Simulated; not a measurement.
# Co2F4, HSE06: a self-consistent calculation at fixed positions

Program: an electronic-structure code (development build), plane waves with its own PAW datasets. The cell is a known structure type with other elements put in, at an estimated volume. It was generated, and needn't be a real material.

## Input

Lengths are in Å, energies in eV and positions fractional. Keys for the starting density, mixing and convergence are left out.

```yaml
crystal:
  lattice:
    - [3.218043, 0.0, 0.0]
    - [0.0, 4.443408, 0.0]
    - [0.523746, 0.0, 4.464628]
  atoms:
    - { symbol: Co, position: [0.0, 0.0, 0.0] }
    - { symbol: Co, position: [0.5, 0.5, 0.5] }
    - { symbol: F, position: [0.9607, 0.2968, 0.2951] }
    - { symbol: F, position: [0.5393, 0.7968, 0.2049] }
    - { symbol: F, position: [0.0393, 0.7032, 0.7049] }
    - { symbol: F, position: [0.4607, 0.2032, 0.7951] }
kpoints:
  mp_grid: { grid: [4, 3, 3], shift: [0, 0, 0] }
magnetization:
  spin_polarized: false
scf:
  occupations: { method: fermi_dirac }
hamiltonian:
  pseudopotentials: { kind: paw }
  xc: hse06
basis:
  ecutwfc: 420
```

## Result

The hybrid ran on the mesh above. Its free energy and density were then corrected to a 6×4×4 mesh, by adding the change that a PBE run showed between the two meshes.

- Free energy: -13478.9673 eV per cell, -2246.4946 eV per atom (its zero depends on the PAW datasets)
- Valence electrons: 62
- k-points at the start of the run: 14
- Spin: not polarised

Electrons near each atom are the smooth valence density's integral over a sphere (radii in Å: Co 1.39, F 0.96). The spheres may overlap, only waves up to 11 Å⁻¹ are summed, and the values aren't ionic charges.

| Atom | Electrons |
|---|---|
| Co 1 | 17.20 |
| Co 2 | 17.20 |
| F 3 | 6.80 |
| F 4 | 6.80 |
| F 5 | 6.80 |
| F 6 | 6.80 |

Long-wave Fourier components of the smooth valence density, as the integral over the cell of the density times exp(-iG·r), in electrons:

| h k l | d, Å | Re | Im |
|---|---|---|---|
| 0 1 1 | 3.149 | 27.3 | 0.00 |
| 0 1 -1 | 3.149 | 27.3 | 0.00 |
| 1 0 1 | 2.755 | 23.1 | 0.00 |
| 1 1 0 | 2.595 | 17.5 | 0.00 |
| 1 -1 0 | 2.595 | 17.5 | 0.00 |
| 1 0 -1 | 2.466 | 12.7 | 0.00 |
| 1 1 1 | 2.342 | -17.7 | 0.00 |
| 1 -1 1 | 2.342 | 17.7 | 0.00 |
| 0 0 2 | 2.232 | 6.05 | 0.00 |
| 0 2 0 | 2.222 | 6.24 | 0.00 |
| 1 1 -1 | 2.156 | 14.3 | 0.00 |
| 1 -1 -1 | 2.156 | -14.3 | 0.00 |
| 0 1 2 | 1.995 | 8.27 | 0.00 |
| 0 1 -2 | 1.995 | -8.27 | 0.00 |

This state isn't known to be the ground state. Spin polarisation was switched off, and a magnetic state may lie much lower.
